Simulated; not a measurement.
# Yb2Sb2Ga12Ba4, r2SCAN +U: a self-consistent calculation at fixed positions

Program: an electronic-structure code (development build), plane waves with its own PAW datasets. The cell is a slab in vacuum. It was generated, and needn't be a real material.

## Input

Lengths are in Å, energies in eV and positions fractional. Keys for the starting density, mixing and convergence are left out.

```yaml
crystal:
  lattice:
    - [6.553236, 0.0, 0.0]
    - [-3.212137, -5.638374, 0.0]
    - [0.0, 0.0, 26.61753959]
  atoms:
    - { symbol: Yb, position: [0.44602, 0.535381, 0.31933831], spin: 1.0 }
    - { symbol: Yb, position: [0.135462, 0.888853, 0.52324353], spin: -1.0 }
    - { symbol: Sb, position: [0.813333, 0.209275, 0.42293298] }
    - { symbol: Sb, position: [0.451591, 0.562689, 0.62564707] }
    - { symbol: Ga, position: [0.968208, 0.532703, 0.47003826] }
    - { symbol: Ga, position: [0.618199, 0.868523, 0.67031842] }
    - { symbol: Ga, position: [0.099194, 0.35491, 0.37574778] }
    - { symbol: Ga, position: [0.774038, 0.709302, 0.5809262] }
    - { symbol: Ga, position: [0.629758, 0.882063, 0.37637518] }
    - { symbol: Ga, position: [0.315629, 0.248775, 0.57885231] }
    - { symbol: Ga, position: [0.478358, 0.070238, 0.47259879] }
    - { symbol: Ga, position: [0.147688, 0.403752, 0.67195943] }
    - { symbol: Ga, position: [0.939278, 0.045928, 0.47298853] }
    - { symbol: Ga, position: [0.629559, 0.412483, 0.67248144] }
    - { symbol: Ga, position: [0.650221, 0.384725, 0.37829841] }
    - { symbol: Ga, position: [0.302456, 0.709731, 0.57726083] }
    - { symbol: Ba, position: [0.459108, 0.5533, 0.47266315] }
    - { symbol: Ba, position: [0.14051, 0.90756, 0.68066169] }
    - { symbol: Ba, position: [0.127447, 0.882404, 0.37559642] }
    - { symbol: Ba, position: [0.766349, 0.219773, 0.57333939] }
kpoints:
  mp_grid: { grid: [3, 3, 1], shift: [0.5, 0.0, 0.0] }
magnetization:
  spin_polarized: true
scf:
  occupations: { method: methfessel_paxton, width: 0.0892 }
hamiltonian:
  pseudopotentials: { kind: paw }
  xc: r2scan
  hubbard:
    projectors: all-electron-ortho-atomic
    sites: [{ species: Yb, l: f, u: 6.2, j: 0.49 }]
efield:
  axis: 3
  dipole_correction: true
basis:
  ecutwfc: 500
```

## Result

- Free energy: -109925.8343 eV per cell, -5496.2917 eV per atom (its zero depends on the PAW datasets)
- Energy extrapolated to zero smearing: -109925.8343 eV per cell
- Valence electrons: 274
- k-points at the start of the run: 5
- Spin: collinear

Electrons near each atom are the smooth valence density's integral over a sphere (radii in Å: Yb 1.40, Sb 1.40, Ga 1.40, Ba 1.40). The spheres may overlap, only waves up to 11 Å⁻¹ are summed, and the values aren't ionic charges. The spin moments are the program's own, from other spheres that don't overlap.

| Atom | Electrons | Spin moment, μB |
|---|---|---|
| Yb 1 | 22.41 | -0.01 |
| Yb 2 | 22.65 | -1.02 |
| Sb 3 | 14.63 | 0.00 |
| Sb 4 | 14.83 | 0.00 |
| Ga 5 | 12.52 | 0.00 |
| Ga 6 | 12.45 | 0.00 |
| Ga 7 | 12.77 | 0.00 |
| Ga 8 | 12.48 | 0.00 |
| Ga 9 | 12.46 | 0.00 |
| Ga 10 | 12.56 | 0.00 |
| Ga 11 | 12.46 | 0.00 |
| Ga 12 | 12.38 | 0.00 |
| Ga 13 | 12.71 | 0.00 |
| Ga 14 | 12.23 | 0.00 |
| Ga 15 | 12.43 | 0.00 |
| Ga 16 | 12.67 | 0.00 |
| Ba 17 | 7.50 | 0.00 |
| Ba 18 | 7.41 | 0.00 |
| Ba 19 | 7.48 | 0.00 |
| Ba 20 | 7.52 | 0.00 |

Long-wave Fourier components of the smooth valence density, as its integral over the cell times exp(-iG·r), in electrons:

| h k l | d, Å | Re | Im |
|---|---|---|---|
| 0 0 1 | 26.617 | -205 | 8.90 |
| 0 0 2 | 13.309 | 60.5 | -5.81 |
| 0 0 3 | 8.873 | 42.3 | -5.18 |
| 0 0 4 | 6.654 | -45.6 | 9.07 |
| 1 0 0 | 5.694 | -20.7 | -7.32 |
| 0 1 0 | 5.638 | -21.3 | 6.62 |
| 1 -1 0 | 5.638 | 18.4 | 14.6 |
| 1 0 1 | 5.568 | 12.2 | 6.74 |
| 1 0 -1 | 5.568 | -5.54 | 3.87 |
| 0 1 1 | 5.516 | -9.51 | 0.46 |
| 0 1 -1 | 5.516 | 14.8 | -9.62 |
| 1 -1 1 | 5.515 | 6.00 | 0.92 |
| 1 -1 -1 | 5.515 | -15.6 | -4.24 |
| 0 0 5 | 5.324 | -6.20 | 0.61 |

This state isn't known to be the ground state.
